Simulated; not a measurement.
# PrAg2, r2SCAN: a self-consistent calculation at fixed positions

Program: an electronic-structure code (development build), plane waves with its own PAW datasets. The cell matches entry 1509705 of the Crystallography Open Database, at 1.019 times its volume per atom.

## Input

Lengths are in Å, energies in eV and positions fractional. Keys for the starting density, mixing and convergence are left out.

```yaml
crystal:
  lattice:
    - [4.80644701, 0.0, 0.0]
    - [-2.40322351, 4.16250184, 0.0]
    - [0.0, 0.0, 6.90933046]
  atoms:
    - { symbol: Pr, position: [0.0, 0.0, 0.0] }
    - { symbol: Ag, position: [0.3333, 0.6667, 0.5] }
    - { symbol: Ag, position: [0.6666, 0.3333, 0.5] }
kpoints:
  mp_grid: { grid: [4, 4, 3], shift: [0.0, 0.0, 0.5] }
magnetization:
  spin_polarized: false
scf:
  occupations: { method: cold, width: 0.1862 }
hamiltonian:
  pseudopotentials: { kind: paw }
  xc: r2scan
basis:
  ecutwfc: 500
```

## Result

- Free energy: -22151.9980 eV per cell, -7383.9993 eV per atom (its zero depends on the PAW datasets)
- Energy extrapolated to zero smearing: -22151.9456 eV per cell
- Valence electrons: 51
- k-points at the start of the run: 26 (the crystal's symmetry wasn't imposed)
- Spin: not polarised

Electrons near each atom are the smooth valence density's integral over a sphere (radii in Å: Pr 1.40, Ag 1.40). The spheres may overlap, only waves up to 11 Å⁻¹ are summed, and the values aren't ionic charges.

| Atom | Electrons |
|---|---|
| Pr 1 | 10.22 |
| Ag 2 | 17.94 |
| Ag 3 | 17.94 |

Long-wave Fourier components of the smooth valence density, as its integral over the cell times exp(-iG·r), in electrons:

| h k l | d, Å | Re | Im |
|---|---|---|---|
| 0 0 1 | 6.909 | -24.5 | 0.00 |
| 1 -1 0 | 4.162 | -7.45 | 0.00 |
| 1 0 0 | 4.162 | -7.45 | 0.00 |
| 0 1 0 | 4.162 | -7.44 | 0.00 |
| 1 -1 1 | 3.566 | 20.9 | 0.00 |
| 1 -1 -1 | 3.566 | 20.9 | 0.00 |
| 1 0 1 | 3.566 | 20.9 | 0.00 |
| 1 0 -1 | 3.566 | 20.9 | 0.00 |
| 0 1 1 | 3.566 | 20.9 | 0.00 |
| 0 1 -1 | 3.566 | 20.9 | 0.00 |
| 0 0 2 | 3.455 | 34.4 | 0.00 |
| 1 -1 2 | 2.658 | -6.59 | 0.00 |
| 1 -1 -2 | 2.658 | -6.57 | 0.00 |
| 1 0 2 | 2.658 | -6.57 | 0.00 |

This state isn't known to be the ground state.
